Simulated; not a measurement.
# NaHg4P3As, r2SCAN: a self-consistent calculation at fixed positions

Program: an electronic-structure code (development build), plane waves with its own PAW datasets. The cell is a crystal's, with a point defect. It was generated, and needn't be a real material.

## Input

Lengths are in Å, energies in eV and positions fractional. Keys for the starting density, mixing and convergence are left out.

```yaml
crystal:
  lattice:
    - [4.344331, -0.003719, -0.013802]
    - [-2.175386, 3.774969, 0.001478]
    - [-2.210628, 1.242599, 11.747809]
  atoms:
    - { symbol: Na, position: [0.51933, 0.484806, 0.492755] }
    - { symbol: Hg, position: [0.095365, 0.879906, 0.255801] }
    - { symbol: Hg, position: [0.893579, 0.127334, 0.731855] }
    - { symbol: Hg, position: [0.262357, 0.628893, 0.919121] }
    - { symbol: Hg, position: [0.64573, 0.253972, 0.086937] }
    - { symbol: P, position: [0.237744, 0.766393, 0.686515] }
    - { symbol: P, position: [0.756735, 0.235886, 0.314796] }
    - { symbol: P, position: [0.995483, 0.004705, 0.996166] }
    - { symbol: As, position: [0.557734, 0.69503, 0.166749] }
kpoints:
  mp_grid: { grid: [5, 5, 2], shift: [0.0, 0.0, 0.5] }
magnetization:
  spin_polarized: false
scf:
  occupations: { method: cold, width: 0.1279 }
  lower_state_search: "off"
hamiltonian:
  pseudopotentials: { kind: paw }
  xc: r2scan
total_charge: -1
basis:
  ecutwfc: 500
```

## Result

- Free energy: -63923.8191 eV per cell, -7102.6466 eV per atom (its zero depends on the PAW datasets)
- Energy extrapolated to zero smearing: -63923.8214 eV per cell
- Valence electrons: 120
- k-points at the start of the run: 25
- Spin: not polarised

Electrons near each atom are the smooth valence density's integral over a sphere (radii in Å: Na 1.40, Hg 1.40, P 1.39, As 1.40). The spheres may overlap, only waves up to 11 Å⁻¹ are summed, and the values aren't ionic charges.

| Atom | Electrons |
|---|---|
| Na 1 | 8.17 |
| Hg 2 | 19.13 |
| Hg 3 | 18.74 |
| Hg 4 | 18.79 |
| Hg 5 | 19.08 |
| P 6 | 4.57 |
| P 7 | 4.63 |
| P 8 | 4.67 |
| As 9 | 14.83 |

Long-wave Fourier components of the smooth valence density, as its integral over the cell times exp(-iG·r), in electrons:

| h k l | d, Å | Re | Im |
|---|---|---|---|
| 0 0 1 | 11.742 | 30.0 | -13.6 |
| 0 0 2 | 5.871 | -17.4 | -13.8 |
| 0 0 3 | 3.914 | -4.45 | -0.01 |
| 0 1 0 | 3.753 | 2.53 | 5.48 |
| 1 -1 -1 | 3.748 | 13.4 | 13.8 |
| 1 0 0 | 3.738 | -1.32 | 2.79 |
| 0 1 1 | 3.687 | 8.93 | 2.16 |
| 1 0 -1 | 3.684 | -10.2 | -15.3 |
| 1 -1 0 | 3.681 | -4.56 | 9.02 |
| 0 1 -1 | 3.472 | -14.8 | 4.85 |
| 1 -1 -2 | 3.469 | 0.10 | -0.07 |
| 1 0 1 | 3.451 | -2.01 | 10.3 |
| 1 0 -2 | 3.328 | -49.0 | -16.6 |
| 0 1 2 | 3.322 | -38.3 | -13.1 |

This state isn't known to be the ground state.
